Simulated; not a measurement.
# Sc5Pd4Ga6, PBE: a self-consistent calculation at fixed positions

Program: an electronic-structure code (development build), plane waves with its own PAW datasets. The cell is a known structure type with other elements put in, then strained and with its atoms displaced. It was generated, and needn't be a real material.

## Input

Lengths are in Å, energies in eV and positions fractional. Keys for the starting density, mixing and convergence are left out.

```yaml
crystal:
  lattice:
    - [-2.101139, 4.943545, 6.874248]
    - [4.152964, -0.008907, -0.0085]
    - [2.079951, 4.908938, -6.855773]
  atoms:
    - { symbol: Sc, position: [0.989524, 0.950904, 0.023759] }
    - { symbol: Sc, position: [0.255208, 0.284445, 0.713796] }
    - { symbol: Sc, position: [0.727857, 0.707857, 0.284258] }
    - { symbol: Sc, position: [0.666803, 0.493139, 0.695891] }
    - { symbol: Sc, position: [0.315444, 0.46114, 0.305725] }
    - { symbol: Pd, position: [0.431503, 0.189294, 0.084369] }
    - { symbol: Pd, position: [0.917366, 0.145379, 0.568664] }
    - { symbol: Pd, position: [0.558982, 0.847414, 0.900353] }
    - { symbol: Pd, position: [0.118883, 0.843878, 0.421961] }
    - { symbol: Ga, position: [0.744647, 0.363533, 0.028705] }
    - { symbol: Ga, position: [0.986247, 0.341646, 0.281348] }
    - { symbol: Ga, position: [0.269415, 0.645012, 0.976299] }
    - { symbol: Ga, position: [0.017103, 0.630857, 0.721973] }
    - { symbol: Ga, position: [0.403464, 0.91545, 0.580745] }
    - { symbol: Ga, position: [0.569696, 0.053969, 0.403308] }
kpoints:
  mp_grid: { grid: [3, 5, 3], shift: [0.5, 0.0, 0.5] }
magnetization:
  spin_polarized: false
scf:
  occupations: { method: gaussian, width: 0.0121 }
  lower_state_search: "off"
hamiltonian:
  pseudopotentials: { kind: paw }
  xc: pbe
basis:
  ecutwfc: 420
```

## Result

- Free energy: -61278.5344 eV per cell, -4085.2356 eV per atom (its zero depends on the PAW datasets)
- Energy extrapolated to zero smearing: -61278.5342 eV per cell
- Valence electrons: 205
- k-points at the start of the run: 23
- Spin: not polarised

Electrons near each atom are the smooth valence density's integral over a sphere (radii in Å: Sc 1.40, Pd 1.40, Ga 1.40). The spheres may overlap, only waves up to 11 Å⁻¹ are summed, and the values aren't ionic charges.

| Atom | Electrons |
|---|---|
| Sc 1 | 9.30 |
| Sc 2 | 9.47 |
| Sc 3 | 9.39 |
| Sc 4 | 9.42 |
| Sc 5 | 9.50 |
| Pd 6 | 17.36 |
| Pd 7 | 17.36 |
| Pd 8 | 17.32 |
| Pd 9 | 17.46 |
| Ga 10 | 12.25 |
| Ga 11 | 12.38 |
| Ga 12 | 12.27 |
| Ga 13 | 12.28 |
| Ga 14 | 12.43 |
| Ga 15 | 12.27 |

Long-wave Fourier components of the smooth valence density, as its integral over the cell times exp(-iG·r), in electrons:

| h k l | d, Å | Re | Im |
|---|---|---|---|
| 1 0 0 | 8.017 | -3.49 | -5.93 |
| 0 0 1 | 7.989 | -4.40 | -2.39 |
| 1 0 -1 | 6.861 | -24.3 | 5.43 |
| 1 0 1 | 4.926 | -23.8 | 2.82 |
| 2 0 -1 | 4.154 | -12.6 | 2.34 |
| 1 0 -2 | 4.143 | -13.9 | 2.83 |
| 2 0 0 | 4.009 | 21.2 | 0.79 |
| 0 0 2 | 3.994 | 18.9 | 0.45 |
| 1 -1 -1 | 3.979 | 8.94 | -0.47 |
| 0 1 0 | 3.970 | 10.7 | 0.09 |
| 1 -1 0 | 3.833 | -21.8 | -0.56 |
| 0 1 1 | 3.821 | -29.6 | -1.27 |
| 2 0 -2 | 3.430 | -37.4 | 10.5 |
| 2 -1 -1 | 3.353 | 3.33 | -10.4 |

This state isn't known to be the ground state.
